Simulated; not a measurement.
# O4Zr2, PBE: a self-consistent calculation at fixed positions

Program: an electronic-structure code (development build), plane waves with its own PAW datasets. The cell is a slab in vacuum. It was generated, and needn't be a real material.

## Input

Lengths are in Å, energies in eV and positions fractional. Keys for the starting density, mixing and convergence are left out.

```yaml
crystal:
  lattice:
    - [3.676136, 0.0, 0.0]
    - [0.141298, 5.180281, 0.0]
    - [0.0, 0.0, 12.830962]
  atoms:
    - { symbol: O, position: [0.507711, 0.2087, 0.212675] }
    - { symbol: O, position: [0.496277, 0.677493, 0.204265] }
    - { symbol: O, position: [0.003799, 0.285805, 0.071743] }
    - { symbol: O, position: [0.001647, 0.81545, 0.074411] }
    - { symbol: Zr, position: [0.036588, 0.996253, 0.213105] }
    - { symbol: Zr, position: [0.485449, 0.483124, 0.070069] }
kpoints:
  mp_grid: { grid: [5, 4, 1], shift: [0.5, 0.0, 0.0] }
magnetization:
  spin_polarized: false
scf:
  occupations: { method: fermi_dirac }
  lower_state_search: "off"
hamiltonian:
  pseudopotentials: { kind: paw }
  xc: pbe
basis:
  ecutwfc: 420
```

## Result

- Free energy: -10642.5479 eV per cell, -1773.7580 eV per atom (its zero depends on the PAW datasets)
- Energy extrapolated to zero smearing: -10642.5477 eV per cell
- Valence electrons: 48
- k-points at the start of the run: 11
- Spin: not polarised

Electrons near each atom are the smooth valence density's integral over a sphere (radii in Å: O 0.95, Zr 1.40). The spheres may overlap, only waves up to 11 Å⁻¹ are summed, and the values aren't ionic charges.

| Atom | Electrons |
|---|---|
| O 1 | 5.68 |
| O 2 | 5.64 |
| O 3 | 5.70 |
| O 4 | 5.61 |
| Zr 5 | 10.05 |
| Zr 6 | 10.10 |

Long-wave Fourier components of the smooth valence density, as its integral over the cell times exp(-iG·r), in electrons:

| h k l | d, Å | Re | Im |
|---|---|---|---|
| 0 0 1 | 12.831 | 26.7 | -32.8 |
| 0 0 2 | 6.415 | -5.55 | -27.0 |
| 0 1 0 | 5.180 | 0.01 | -1.40 |
| 0 1 1 | 4.804 | -5.61 | -4.84 |
| 0 1 -1 | 4.804 | -4.28 | 3.11 |
| 0 0 3 | 4.277 | -8.69 | -4.59 |
| 0 1 2 | 4.030 | -10.5 | 1.86 |
| 0 1 -2 | 4.030 | -9.85 | -2.69 |
| 1 0 0 | 3.675 | -0.14 | -2.32 |
| 1 0 1 | 3.533 | 0.25 | 0.76 |
| 1 0 -1 | 3.533 | 3.75 | -2.91 |
| 0 1 3 | 3.298 | -5.12 | 9.09 |
| 0 1 -3 | 3.298 | -4.65 | -10.9 |
| 0 0 4 | 3.208 | 4.92 | -2.18 |

This state isn't known to be the ground state.
